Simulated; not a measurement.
# O6Cu3LuBa2, r2SCAN: a self-consistent calculation at fixed positions

Program: an electronic-structure code (development build), plane waves with its own PAW datasets. The cell matches entry 1534028 of the Crystallography Open Database, at 0.971 times its volume per atom.

## Input

Lengths are in Å, energies in eV and positions fractional. Keys for the starting density, mixing and convergence are left out.

```yaml
crystal:
  lattice:
    - [3.801798, 0.0, 0.0]
    - [0.0, 3.801798, 0.0]
    - [0.0, 0.0, 11.723504]
  atoms:
    - { symbol: O, position: [0.0, 0.0, 0.1521] }
    - { symbol: O, position: [0.0, 0.0, 0.8479] }
    - { symbol: Cu, position: [0.0, 0.0, 0.3636] }
    - { symbol: Cu, position: [0.0, 0.0, 0.6364] }
    - { symbol: Lu, position: [0.5, 0.5, 0.5] }
    - { symbol: Ba, position: [0.5, 0.5, 0.1957] }
    - { symbol: Ba, position: [0.5, 0.5, 0.8043] }
    - { symbol: Cu, position: [0.0, 0.0, 0.0] }
    - { symbol: O, position: [0.0, 0.5, 0.3816] }
    - { symbol: O, position: [0.5, 0.0, 0.3816] }
    - { symbol: O, position: [0.0, 0.5, 0.6184] }
    - { symbol: O, position: [0.5, 0.0, 0.6184] }
kpoints:
  mp_grid: { grid: [5, 5, 2], shift: [0.5, 0.5, 0.0] }
magnetization:
  spin_polarized: false
scf:
  occupations: { method: cold, width: 0.016 }
  lower_state_search: "off"
hamiltonian:
  pseudopotentials: { kind: paw }
  xc: r2scan
basis:
  ecutwfc: 500
```

## Result

- Free energy: -49987.3807 eV per cell, -4165.6151 eV per atom (its zero depends on the PAW datasets)
- Energy extrapolated to zero smearing: -49987.3808 eV per cell
- Valence electrons: 138
- k-points at the start of the run: 12
- Spin: not polarised

Electrons near each atom are the smooth valence density's integral over a sphere (radii in Å: O 0.95, Cu 1.40, Lu 1.40, Ba 1.40). The spheres may overlap, only waves up to 11 Å⁻¹ are summed, and the values aren't ionic charges.

| Atom | Electrons |
|---|---|
| O 1 | 5.70 |
| O 2 | 5.70 |
| Cu 3 | 19.39 |
| Cu 4 | 19.39 |
| Lu 5 | 23.03 |
| Ba 6 | 7.39 |
| Ba 7 | 7.39 |
| Cu 8 | 19.33 |
| O 9 | 5.76 |
| O 10 | 5.76 |
| O 11 | 5.76 |
| O 12 | 5.76 |

Long-wave Fourier components of the smooth valence density, as its integral over the cell times exp(-iG·r), in electrons:

| h k l | d, Å | Re | Im |
|---|---|---|---|
| 0 0 1 | 11.723 | -34.3 | 0.00 |
| 0 0 2 | 5.862 | 21.4 | 0.00 |
| 0 0 3 | 3.908 | 17.2 | 0.00 |
| 0 1 0 | 3.802 | 28.7 | 0.00 |
| 1 0 0 | 3.802 | 28.7 | 0.00 |
| 0 1 1 | 3.616 | 17.0 | 0.00 |
| 0 1 -1 | 3.616 | 17.0 | 0.00 |
| 1 0 1 | 3.616 | 17.0 | 0.00 |
| 1 0 -1 | 3.616 | 17.0 | 0.00 |
| 0 1 2 | 3.190 | -4.30 | 0.00 |
| 0 1 -2 | 3.190 | -4.30 | 0.00 |
| 1 0 2 | 3.190 | -4.30 | 0.00 |
| 1 0 -2 | 3.190 | -4.30 | 0.00 |
| 0 0 4 | 2.931 | -19.3 | 0.00 |

This state isn't known to be the ground state.
